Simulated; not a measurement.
# K3Br3, PBE with spin-orbit coupling: a self-consistent calculation at fixed positions

Program: an electronic-structure code (development build), plane waves with its own PAW datasets. The cell is a known structure type with other elements put in, at an estimated volume, with no exact symmetry. It was generated, and needn't be a real material.

## Input

Lengths are in Å, energies in eV and positions fractional. Keys for the starting density, mixing and convergence are left out.

```yaml
crystal:
  lattice:
    - [2.35144981, 4.00658018, -0.01855808]
    - [-4.64545998, -0.03317451, 0.05566431]
    - [-0.152961, 0.02942638, 12.45472262]
  atoms:
    - { symbol: K, position: [0.98839, 0.96074, 0.43727] }
    - { symbol: K, position: [0.948488, 0.983783, 0.768278] }
    - { symbol: K, position: [0.002517, 0.008472, 0.085396] }
    - { symbol: Br, position: [0.642304, 0.263267, 0.606923] }
    - { symbol: Br, position: [0.709721, 0.297973, 0.936411] }
    - { symbol: Br, position: [0.643213, 0.313581, 0.262734] }
kpoints:
  mp_grid: { grid: [5, 5, 2], shift: [0.5, 0.0, 0.0] }
magnetization:
  noncollinear: true
  spin_orbit: true
scf:
  occupations: { method: fermi_dirac }
hamiltonian:
  pseudopotentials: { kind: paw_fr }
  xc: pbe
basis:
  ecutwfc: 420
```

## Result

- Free energy: -12974.1668 eV per cell, -2162.3611 eV per atom (its zero depends on the PAW datasets)
- Energy extrapolated to zero smearing: -12974.1668 eV per cell
- Valence electrons: 48
- k-points at the start of the run: 26
- Spin: spinor wavefunctions, with every site's spin moment under 0.01 μB

Electrons near each atom are the smooth valence density's integral over a sphere (radii in Å: K 1.40, Br 1.40). The spheres may overlap, only waves up to 11 Å⁻¹ are summed, and the values aren't ionic charges.

| Atom | Electrons |
|---|---|
| K 1 | 7.80 |
| K 2 | 7.83 |
| K 3 | 7.83 |
| Br 4 | 6.10 |
| Br 5 | 6.12 |
| Br 6 | 6.08 |

Long-wave Fourier components of the smooth valence density, as its integral over the cell times exp(-iG·r), in electrons:

| h k l | d, Å | Re | Im |
|---|---|---|---|
| 0 0 1 | 12.452 | 0.83 | 0.90 |
| 0 0 2 | 6.226 | 1.13 | -0.16 |
| 0 0 3 | 4.151 | -0.04 | -5.27 |
| 1 -1 0 | 4.039 | 9.36 | -8.81 |
| 1 0 0 | 3.990 | 11.7 | 13.5 |
| 0 1 0 | 3.989 | 15.1 | -10.8 |
| 1 -1 -1 | 3.863 | 2.26 | 2.67 |
| 0 1 1 | 3.825 | -0.16 | -0.11 |
| 1 -1 1 | 3.821 | -3.00 | 1.04 |
| 1 0 1 | 3.805 | -0.56 | 1.50 |
| 1 0 -1 | 3.794 | 3.72 | -0.20 |
| 0 1 -1 | 3.773 | -0.37 | -3.22 |
| 1 -1 -2 | 3.418 | 0.19 | -0.85 |
| 0 1 2 | 3.395 | -0.20 | -0.17 |

This state isn't known to be the ground state.
